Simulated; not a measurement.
# S3SeK2Cr2, PBE: a self-consistent calculation at fixed positions

Program: an electronic-structure code (development build), plane waves with its own PAW datasets. The cell is a crystal's, with a point defect. It was generated, and needn't be a real material.

## Input

Lengths are in Å, energies in eV and positions fractional. Keys for the starting density, mixing and convergence are left out.

```yaml
crystal:
  lattice:
    - [5.482565, 3.306307, 0.009097]
    - [-1.754774, 3.180305, 0.001708]
    - [1.834724, 1.110109, 7.274521]
  atoms:
    - { symbol: S, position: [0.210214, 0.475082, 0.846985] }
    - { symbol: Se, position: [0.683867, 0.002595, 0.842058] }
    - { symbol: S, position: [0.261915, 0.999881, 0.184742] }
    - { symbol: S, position: [0.805012, 0.501984, 0.146337] }
    - { symbol: K, position: [0.00787, 0.531571, 0.512624] }
    - { symbol: K, position: [0.514851, 0.040356, 0.50215] }
    - { symbol: Cr, position: [0.979515, 0.050043, 0.007423] }
    - { symbol: Cr, position: [0.465782, 0.548603, 0.026568] }
kpoints:
  mp_grid: { grid: [3, 5, 3], shift: [0.0, 0.5, 0.0] }
magnetization:
  spin_polarized: false
scf:
  occupations: { method: fermi_dirac }
  lower_state_search: "off"
hamiltonian:
  pseudopotentials: { kind: paw }
  xc: pbe
basis:
  ecutwfc: 420
```

## Result

- Free energy: -18010.2344 eV per cell, -2251.2793 eV per atom (its zero depends on the PAW datasets)
- Energy extrapolated to zero smearing: -18010.0505 eV per cell
- Valence electrons: 80
- k-points at the start of the run: 23
- Spin: not polarised

Electrons near each atom are the smooth valence density's integral over a sphere (radii in Å: S 1.32, Se 1.40, K 1.40, Cr 1.40). The spheres may overlap, only waves up to 11 Å⁻¹ are summed, and the values aren't ionic charges.

| Atom | Electrons |
|---|---|
| S 1 | 5.40 |
| Se 2 | 15.18 |
| S 3 | 5.45 |
| S 4 | 5.55 |
| K 5 | 7.87 |
| K 6 | 7.87 |
| Cr 7 | 13.74 |
| Cr 8 | 13.54 |

Long-wave Fourier components of the smooth valence density, as its integral over the cell times exp(-iG·r), in electrons:

| h k l | d, Å | Re | Im |
|---|---|---|---|
| 0 0 1 | 7.271 | 26.4 | 5.77 |
| 1 0 0 | 6.134 | -3.06 | 7.35 |
| 1 0 1 | 5.525 | -9.47 | 1.06 |
| 1 0 -1 | 4.145 | 6.43 | 6.44 |
| 0 0 2 | 3.636 | 22.1 | 3.09 |
| 0 1 0 | 3.630 | 8.67 | -1.12 |
| 1 0 2 | 3.609 | -4.84 | -5.33 |
| 0 1 1 | 3.249 | 4.92 | 7.38 |
| 0 1 -1 | 3.246 | 3.21 | -7.74 |
| 1 1 0 | 3.175 | 2.32 | 7.89 |
| 2 0 1 | 3.166 | 10.4 | -1.55 |
| 1 1 1 | 3.082 | 9.29 | -7.41 |
| 1 -1 0 | 3.075 | 0.61 | 14.8 |
| 2 0 0 | 3.067 | 13.3 | -2.36 |

This state isn't known to be the ground state.
